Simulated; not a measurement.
# C4O2H6, HSE06: a self-consistent calculation at fixed positions

Program: an electronic-structure code (development build), plane waves with its own PAW datasets. The system is an isolated atom, molecule or cluster in a periodic box.

## Input

Lengths are in Å, energies in eV and positions fractional. Keys for the starting density, mixing and convergence are left out.

```yaml
crystal:
  lattice:
    - [16.832207, 0.0, 0.0]
    - [0.0, 14.612963, 0.0]
    - [0.0, 0.0, 14.327816]
  atoms:
    - { symbol: C, position: [0.434394677, 0.529493006, 0.503262706] }
    - { symbol: O, position: [0.510905734, 0.531654872, 0.579307733] }
    - { symbol: C, position: [0.56470691, 0.459666424, 0.542149003] }
    - { symbol: C, position: [0.394454792, 0.528893234, 0.456070596] }
    - { symbol: C, position: [0.610105618, 0.502385431, 0.456999546] }
    - { symbol: O, position: [0.647915418, 0.569531244, 0.483772467] }
    - { symbol: H, position: [0.529176281, 0.392988022, 0.526123879] }
    - { symbol: H, position: [0.597219579, 0.443171262, 0.599190853] }
    - { symbol: H, position: [0.341174486, 0.52683052, 0.403368055] }
    - { symbol: H, position: [0.570452329, 0.511715867, 0.400809147] }
    - { symbol: H, position: [0.645797066, 0.436573274, 0.431676735] }
    - { symbol: H, position: [0.658825514, 0.607011978, 0.433028655] }
kpoints:
  mp_grid: { grid: [1, 1, 1], shift: [0, 0, 0] }
magnetization:
  spin_polarized: false
scf:
  occupations: { method: fermi_dirac }
hamiltonian:
  pseudopotentials: { kind: paw }
  xc: hse06
basis:
  ecutwfc: 420
```

## Result

- Free energy: -2221.4794 eV per cell, -185.1233 eV per atom (its zero depends on the PAW datasets)
- Valence electrons: 34
- k-points at the start of the run: 1
- Spin: not polarised

Electrons near each atom are the smooth valence density's integral over a sphere (radii in Å: C 1.06, O 0.95, H 0.66). The spheres may overlap, only waves up to 11 Å⁻¹ are summed, and the values aren't ionic charges.

| Atom | Electrons |
|---|---|
| C 1 | 5.02 |
| O 2 | 5.64 |
| C 3 | 4.62 |
| C 4 | 5.24 |
| C 5 | 5.36 |
| O 6 | 6.28 |
| H 7 | 0.80 |
| H 8 | 0.99 |
| H 9 | 0.74 |
| H 10 | 0.95 |
| H 11 | 0.80 |
| H 12 | 1.17 |

Long-wave Fourier components of the smooth valence density, as its integral over the cell times exp(-iG·r), in electrons:

| h k l | d, Å | Re | Im |
|---|---|---|---|
| 1 0 0 | 16.832 | -27.2 | 7.15 |
| 0 1 0 | 14.613 | -31.9 | 3.74 |
| 0 0 1 | 14.328 | -31.4 | 0.23 |
| 1 1 0 | 11.035 | 24.8 | -8.78 |
| 1 -1 0 | 11.035 | 26.3 | -3.89 |
| 1 0 1 | 10.910 | 25.0 | -8.03 |
| 1 0 -1 | 10.910 | 25.1 | -5.45 |
| 0 1 1 | 10.231 | 29.9 | -3.80 |
| 0 1 -1 | 10.231 | 28.9 | -3.30 |
| 1 1 1 | 8.742 | -22.9 | 9.72 |
| 1 1 -1 | 8.742 | -22.5 | 6.80 |
| 1 -1 1 | 8.742 | -24.0 | 4.68 |
| 1 -1 -1 | 8.742 | -24.7 | 2.67 |
| 2 0 0 | 8.416 | 11.7 | -9.04 |

This state isn't known to be the ground state.
